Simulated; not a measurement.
# Se6Gd2Ba2Au2, PBE: a self-consistent calculation at fixed positions

Program: an electronic-structure code (development build), plane waves with its own PAW datasets. The cell is strained, with displaced atoms. It was generated, and needn't be a real material.

## Input

Lengths are in Å, energies in eV and positions fractional. Keys for the starting density, mixing and convergence are left out.

```yaml
crystal:
  lattice:
    - [4.106443, 0.057371, -0.012505]
    - [1.95763, -6.666291, -0.049663]
    - [0.031638, -0.065921, -10.342541]
  atoms:
    - { symbol: Se, position: [0.362199, 0.283531, 0.944807] }
    - { symbol: Se, position: [0.647437, 0.712636, 0.44891] }
    - { symbol: Se, position: [0.644245, 0.709942, 0.05162] }
    - { symbol: Se, position: [0.342175, 0.284718, 0.548489] }
    - { symbol: Gd, position: [0.982166, 0.002054, 0.997485] }
    - { symbol: Gd, position: [0.998569, 0.00476, 0.491337] }
    - { symbol: Ba, position: [0.749014, 0.498194, 0.754966] }
    - { symbol: Ba, position: [0.241575, 0.497654, 0.254622] }
    - { symbol: Se, position: [0.059192, 0.840457, 0.757064] }
    - { symbol: Se, position: [0.910066, 0.157746, 0.243727] }
    - { symbol: Au, position: [0.49231, 0.061391, 0.748109] }
    - { symbol: Au, position: [0.502532, 0.939978, 0.253752] }
kpoints:
  mp_grid: { grid: [5, 3, 2], shift: [0.0, 0.0, 0.5] }
magnetization:
  spin_polarized: false
scf:
  occupations: { method: fermi_dirac }
  lower_state_search: "off"
hamiltonian:
  pseudopotentials: { kind: paw }
  xc: pbe
basis:
  ecutwfc: 420
```

## Result

- Free energy: -89678.9756 eV per cell, -7473.2480 eV per atom (its zero depends on the PAW datasets)
- Energy extrapolated to zero smearing: -89678.1407 eV per cell
- Valence electrons: 190
- k-points at the start of the run: 15
- Spin: not polarised

Electrons near each atom are the smooth valence density's integral over a sphere (radii in Å: Se 1.40, Gd 1.40, Ba 1.40, Au 1.40). The spheres may overlap, only waves up to 11 Å⁻¹ are summed, and the values aren't ionic charges.

| Atom | Electrons |
|---|---|
| Se 1 | 15.18 |
| Se 2 | 15.16 |
| Se 3 | 15.12 |
| Se 4 | 15.16 |
| Gd 5 | 15.95 |
| Gd 6 | 15.92 |
| Ba 7 | 7.44 |
| Ba 8 | 7.44 |
| Se 9 | 15.32 |
| Se 10 | 15.34 |
| Au 11 | 18.06 |
| Au 12 | 18.05 |

Long-wave Fourier components of the smooth valence density, as its integral over the cell times exp(-iG·r), in electrons:

| h k l | d, Å | Re | Im |
|---|---|---|---|
| 0 0 1 | 10.342 | 0.47 | -0.57 |
| 0 1 0 | 6.693 | 50.3 | -1.10 |
| 0 1 1 | 5.652 | 6.02 | -0.16 |
| 0 1 -1 | 5.586 | -5.92 | 0.87 |
| 0 0 2 | 5.171 | 0.67 | 4.23 |
| 0 1 2 | 4.118 | -14.5 | 1.21 |
| 0 1 -2 | 4.066 | -12.1 | -1.99 |
| 1 0 0 | 3.956 | -10.8 | 3.13 |
| 1 1 0 | 3.894 | -12.0 | 2.20 |
| 1 0 1 | 3.698 | 15.0 | 2.84 |
| 1 0 -1 | 3.692 | -14.8 | 2.14 |
| 1 1 1 | 3.656 | -21.5 | 0.18 |
| 1 1 -1 | 3.632 | 27.1 | 3.58 |
| 0 0 3 | 3.447 | -2.80 | -1.28 |

This state isn't known to be the ground state.
